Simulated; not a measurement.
# Cd4O4H4F4, BLYP: a self-consistent calculation at fixed positions

Program: an electronic-structure code (development build), plane waves with its own PAW datasets. The cell is a known structure type with other elements put in, then strained and with its atoms displaced. It was generated, and needn't be a real material.

## Input

Lengths are in Å, energies in eV and positions fractional. Keys for the starting density, mixing and convergence are left out.

```yaml
crystal:
  lattice:
    - [10.914205, -0.073321, 0.153895]
    - [-0.022238, 3.278962, 0.067006]
    - [0.071038, 0.101982, 4.889363]
  atoms:
    - { symbol: Cd, position: [0.132125, 0.759112, 0.49803] }
    - { symbol: Cd, position: [0.369226, 0.248722, 0.016835] }
    - { symbol: Cd, position: [0.633601, 0.742367, 0.989439] }
    - { symbol: Cd, position: [0.868744, 0.251876, 0.485207] }
    - { symbol: O, position: [0.45451, 0.75455, 0.782546] }
    - { symbol: O, position: [0.045231, 0.244434, 0.283207] }
    - { symbol: O, position: [0.950849, 0.758786, 0.710577] }
    - { symbol: O, position: [0.547112, 0.246417, 0.210637] }
    - { symbol: H, position: [0.922942, 0.751051, 0.911761] }
    - { symbol: H, position: [0.579268, 0.259936, 0.416826] }
    - { symbol: H, position: [0.422832, 0.742941, 0.586516] }
    - { symbol: H, position: [0.074844, 0.252353, 0.090507] }
    - { symbol: F, position: [0.203845, 0.251852, 0.750145] }
    - { symbol: F, position: [0.296251, 0.748807, 0.250472] }
    - { symbol: F, position: [0.703944, 0.250622, 0.755715] }
    - { symbol: F, position: [0.796973, 0.752002, 0.251601] }
kpoints:
  mp_grid: { grid: [2, 6, 4], shift: [0.0, 0.0, 0.0] }
magnetization:
  spin_polarized: false
scf:
  occupations: { method: fermi_dirac }
  lower_state_search: "off"
hamiltonian:
  pseudopotentials: { kind: paw }
  xc: blyp
basis:
  ecutwfc: 420
```

## Result

- Free energy: -38664.7912 eV per cell, -2416.5494 eV per atom (its zero depends on the PAW datasets)
- Energy extrapolated to zero smearing: -38664.7912 eV per cell
- Valence electrons: 136
- k-points at the start of the run: 28
- Spin: not polarised

Electrons near each atom are the smooth valence density's integral over a sphere (radii in Å: Cd 1.40, O 0.95, H 0.66, F 0.96). The spheres may overlap, only waves up to 11 Å⁻¹ are summed, and the values aren't ionic charges.

| Atom | Electrons |
|---|---|
| Cd 1 | 18.92 |
| Cd 2 | 18.93 |
| Cd 3 | 18.96 |
| Cd 4 | 18.97 |
| O 5 | 5.82 |
| O 6 | 5.89 |
| O 7 | 5.84 |
| O 8 | 5.80 |
| H 9 | 0.92 |
| H 10 | 0.80 |
| H 11 | 0.90 |
| H 12 | 1.00 |
| F 13 | 6.72 |
| F 14 | 6.76 |
| F 15 | 6.75 |
| F 16 | 6.74 |

Long-wave Fourier components of the smooth valence density, as its integral over the cell times exp(-iG·r), in electrons:

| h k l | d, Å | Re | Im |
|---|---|---|---|
| 1 0 0 | 10.910 | 0.12 | 0.37 |
| 2 0 0 | 5.455 | -7.51 | 0.28 |
| 0 0 1 | 4.885 | 0.05 | -2.37 |
| 1 0 1 | 4.507 | -47.9 | -0.41 |
| 1 0 -1 | 4.411 | -45.3 | 1.40 |
| 2 0 1 | 3.693 | 4.70 | -0.37 |
| 3 0 0 | 3.637 | 0.00 | -0.06 |
| 2 0 -1 | 3.588 | -5.26 | -0.40 |
| 0 1 0 | 3.277 | 0.63 | -0.04 |
| 1 -1 0 | 3.151 | 1.14 | -1.17 |
| 1 1 0 | 3.126 | 0.91 | -1.03 |
| 3 0 1 | 2.958 | 39.3 | -0.46 |
| 3 0 -1 | 2.877 | 40.2 | -1.09 |
| 2 -1 0 | 2.827 | -28.1 | 0.60 |

This state isn't known to be the ground state.
